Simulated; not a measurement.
# Ni8Mg2Sc4, r2SCAN: a self-consistent calculation at fixed positions

Program: an electronic-structure code (development build), plane waves with its own PAW datasets. The cell is a known structure type with other elements put in, at an estimated volume. It was generated, and needn't be a real material.

## Input

Lengths are in Å, energies in eV and positions fractional. Keys for the starting density, mixing and convergence are left out.

```yaml
crystal:
  lattice:
    - [0.0, 4.748472, 4.748472]
    - [4.748472, 0.0, 4.748472]
    - [4.748472, 4.748472, 0.0]
  atoms:
    - { symbol: Ni, position: [0.383, 0.383, 0.383] }
    - { symbol: Ni, position: [0.399, 0.867, 0.867] }
    - { symbol: Ni, position: [0.383, 0.383, 0.851] }
    - { symbol: Ni, position: [0.867, 0.399, 0.867] }
    - { symbol: Ni, position: [0.851, 0.383, 0.383] }
    - { symbol: Ni, position: [0.867, 0.867, 0.867] }
    - { symbol: Ni, position: [0.383, 0.851, 0.383] }
    - { symbol: Ni, position: [0.867, 0.867, 0.399] }
    - { symbol: Mg, position: [0.0, 0.0, 0.0] }
    - { symbol: Mg, position: [0.25, 0.25, 0.25] }
    - { symbol: Sc, position: [0.625, 0.625, 0.625] }
    - { symbol: Sc, position: [0.125, 0.625, 0.625] }
    - { symbol: Sc, position: [0.625, 0.625, 0.125] }
    - { symbol: Sc, position: [0.625, 0.125, 0.625] }
kpoints:
  mp_grid: { grid: [4, 4, 4], shift: [0.0, 0.0, 0.0] }
magnetization:
  spin_polarized: false
scf:
  occupations: { method: fermi_dirac, width: 0.0223 }
  lower_state_search: "off"
hamiltonian:
  pseudopotentials: { kind: paw }
  xc: r2scan
basis:
  ecutwfc: 500
```

## Result

- Free energy: -59163.4635 eV per cell, -4225.9617 eV per atom (its zero depends on the PAW datasets)
- Energy extrapolated to zero smearing: -59163.4609 eV per cell
- Valence electrons: 208
- k-points at the start of the run: 8
- Spin: not polarised

Electrons near each atom are the smooth valence density's integral over a sphere (radii in Å: Ni 1.38, Mg 1.40, Sc 1.40). The spheres may overlap, only waves up to 11 Å⁻¹ are summed, and the values aren't ionic charges.

| Atom | Electrons |
|---|---|
| Ni 1 | 17.88 |
| Ni 2 | 17.88 |
| Ni 3 | 17.88 |
| Ni 4 | 17.88 |
| Ni 5 | 17.88 |
| Ni 6 | 17.88 |
| Ni 7 | 17.88 |
| Ni 8 | 17.88 |
| Mg 9 | 9.60 |
| Mg 10 | 9.60 |
| Sc 11 | 10.36 |
| Sc 12 | 10.36 |
| Sc 13 | 10.36 |
| Sc 14 | 10.36 |

Long-wave Fourier components of the smooth valence density, as its integral over the cell times exp(-iG·r), in electrons:

| h k l | d, Å | Re | Im |
|---|---|---|---|
| 0 0 1 | 5.483 | -11.1 | 11.1 |
| 0 1 0 | 5.483 | -11.1 | 11.1 |
| 1 0 0 | 5.483 | -11.1 | 11.1 |
| 1 1 1 | 5.483 | -11.1 | -11.1 |
| 0 1 -1 | 3.358 | 16.1 | 0.00 |
| 1 0 -1 | 3.358 | 16.1 | 0.00 |
| 1 1 2 | 3.358 | 16.1 | 0.00 |
| 1 2 1 | 3.358 | 16.1 | 0.00 |
| 1 -1 0 | 3.358 | 16.1 | 0.00 |
| 2 1 1 | 3.358 | 16.1 | 0.00 |
| 0 1 2 | 2.863 | 13.6 | 13.6 |
| 0 2 1 | 2.863 | 13.6 | 13.6 |
| 1 0 2 | 2.863 | 13.6 | 13.6 |
| 1 1 -1 | 2.863 | 13.6 | -13.6 |

This state isn't known to be the ground state.
